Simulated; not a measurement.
# Be3F6, a composed functional: a self-consistent calculation at fixed positions

Program: an electronic-structure code (development build), plane waves with its own PAW datasets. The cell matches entry 1537223 of the Crystallography Open Database, at 0.995 times its volume per atom.

## Input

Lengths are in Å, energies in eV and positions fractional. Keys for the starting density, mixing and convergence are left out.

```yaml
crystal:
  lattice:
    - [4.680169, 0.0, 0.0]
    - [-2.340085, 4.053148, 0.0]
    - [0.0, 0.0, 5.176339]
  atoms:
    - { symbol: Be, position: [0.47, 0.0, 0.3333] }
    - { symbol: Be, position: [0.0, 0.47, 0.66663] }
    - { symbol: Be, position: [0.53, 0.53, 0.99997] }
    - { symbol: F, position: [0.419, 0.269, 0.213] }
    - { symbol: F, position: [0.731, 0.15, 0.54633] }
    - { symbol: F, position: [0.85, 0.581, 0.87967] }
    - { symbol: F, position: [0.269, 0.419, 0.787] }
    - { symbol: F, position: [0.15, 0.731, 0.45367] }
    - { symbol: F, position: [0.581, 0.85, 0.12033] }
kpoints:
  mp_grid: { grid: [5, 5, 4], shift: [0.0, 0.0, 0.5] }
magnetization:
  spin_polarized: false
scf:
  occupations: { method: fermi_dirac }
  lower_state_search: "off"
hamiltonian:
  pseudopotentials: { kind: paw }
  xc:
    exchange: { pbe: { weight: 1.0, kappa: 0.701, mu: 0.2468 } }
    correlation: pbesol
basis:
  ecutwfc: 420
```

## Result

- Free energy: -5163.9541 eV per cell, -573.7727 eV per atom (its zero depends on the PAW datasets)
- Energy extrapolated to zero smearing: -5163.9541 eV per cell
- Valence electrons: 48
- k-points at the start of the run: 18
- Spin: not polarised

Electrons near each atom are the smooth valence density's integral over a sphere (radii in Å: Be 1.31, F 0.96). The spheres may overlap, only waves up to 11 Å⁻¹ are summed, and the values aren't ionic charges.

| Atom | Electrons |
|---|---|
| Be 1 | 6.20 |
| Be 2 | 6.20 |
| Be 3 | 6.20 |
| F 4 | 6.84 |
| F 5 | 6.84 |
| F 6 | 6.84 |
| F 7 | 6.84 |
| F 8 | 6.84 |
| F 9 | 6.84 |

Long-wave Fourier components of the smooth valence density, as its integral over the cell times exp(-iG·r), in electrons:

| h k l | d, Å | Re | Im |
|---|---|---|---|
| 0 1 0 | 4.053 | -5.75 | 0.00 |
| 1 0 0 | 4.053 | -5.75 | 0.00 |
| 1 -1 0 | 4.053 | -5.75 | 0.00 |
| 0 1 1 | 3.191 | -4.05 | -7.03 |
| 0 1 -1 | 3.191 | -7.01 | 12.1 |
| 1 0 1 | 3.191 | -7.01 | 12.1 |
| 1 0 -1 | 3.191 | -4.06 | -7.03 |
| 1 -1 1 | 3.191 | 8.12 | 0.00 |
| 1 -1 -1 | 3.191 | 14.0 | 0.00 |
| 2 -1 0 | 2.340 | -5.32 | -10.9 |
| 1 1 0 | 2.340 | -5.32 | 10.9 |
| 1 -2 0 | 2.340 | -5.32 | 10.9 |
| 0 1 2 | 2.181 | 1.45 | -2.52 |
| 0 1 -2 | 2.181 | 9.35 | 16.2 |

This state isn't known to be the ground state.
